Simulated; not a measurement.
# As4Mo2, PBE: a self-consistent calculation at fixed positions

Program: an electronic-structure code (development build), plane waves with its own PAW datasets. The cell is a crystal's, with a point defect. It was generated, and needn't be a real material.

## Input

Lengths are in Å, energies in eV and positions fractional. Keys for the starting density, mixing and convergence are left out.

```yaml
crystal:
  lattice:
    - [-0.157242, 3.132841, 0.050244]
    - [4.443131, -1.782438, -0.053118]
    - [-0.759669, 1.499758, -7.256946]
  atoms:
    - { symbol: As, position: [0.862679, 0.380999, 0.712073] }
    - { symbol: Mo, position: [0.12996, 0.597572, 0.305959] }
    - { symbol: Mo, position: [0.187108, 0.25585, 0.97035] }
    - { symbol: As, position: [0.82971, 0.736114, 0.040137] }
    - { symbol: As, position: [0.648039, 0.799139, 0.637399] }
    - { symbol: As, position: [0.431718, 0.195573, 0.388157] }
kpoints:
  mp_grid: { grid: [6, 4, 3], shift: [0.5, 0.5, 0.0] }
magnetization:
  spin_polarized: false
scf:
  occupations: { method: fermi_dirac }
  lower_state_search: "off"
hamiltonian:
  pseudopotentials: { kind: paw }
  xc: pbe
basis:
  ecutwfc: 420
```

## Result

- Free energy: -29333.5206 eV per cell, -4888.9201 eV per atom (its zero depends on the PAW datasets)
- Energy extrapolated to zero smearing: -29333.4510 eV per cell
- Valence electrons: 88
- k-points at the start of the run: 36
- Spin: not polarised

Electrons near each atom are the smooth valence density's integral over a sphere (radii in Å: As 1.40, Mo 1.40). The spheres may overlap, only waves up to 11 Å⁻¹ are summed, and the values aren't ionic charges.

| Atom | Electrons |
|---|---|
| As 1 | 14.44 |
| Mo 2 | 12.91 |
| Mo 3 | 12.91 |
| As 4 | 14.55 |
| As 5 | 14.13 |
| As 6 | 14.35 |

Long-wave Fourier components of the smooth valence density, as its integral over the cell times exp(-iG·r), in electrons:

| h k l | d, Å | Re | Im |
|---|---|---|---|
| 0 0 1 | 7.284 | -1.39 | 2.08 |
| 0 1 0 | 4.331 | -11.0 | -0.47 |
| 0 1 -1 | 3.877 | -3.95 | 3.29 |
| 0 0 2 | 3.642 | 1.47 | -1.24 |
| 0 1 1 | 3.586 | 0.04 | 2.35 |
| 1 -1 1 | 2.973 | 3.42 | 0.34 |
| 1 -1 0 | 2.970 | 4.56 | -3.76 |
| 0 1 -2 | 2.918 | -9.86 | 1.35 |
| 1 0 0 | 2.822 | 4.12 | 7.60 |
| 1 0 1 | 2.763 | -2.62 | 1.81 |
| 0 1 2 | 2.673 | 28.3 | 1.74 |
| 1 -1 2 | 2.577 | 35.5 | -10.4 |
| 1 -1 -1 | 2.571 | 24.2 | -0.25 |
| 1 0 -1 | 2.517 | 28.6 | -2.08 |

This state isn't known to be the ground state.
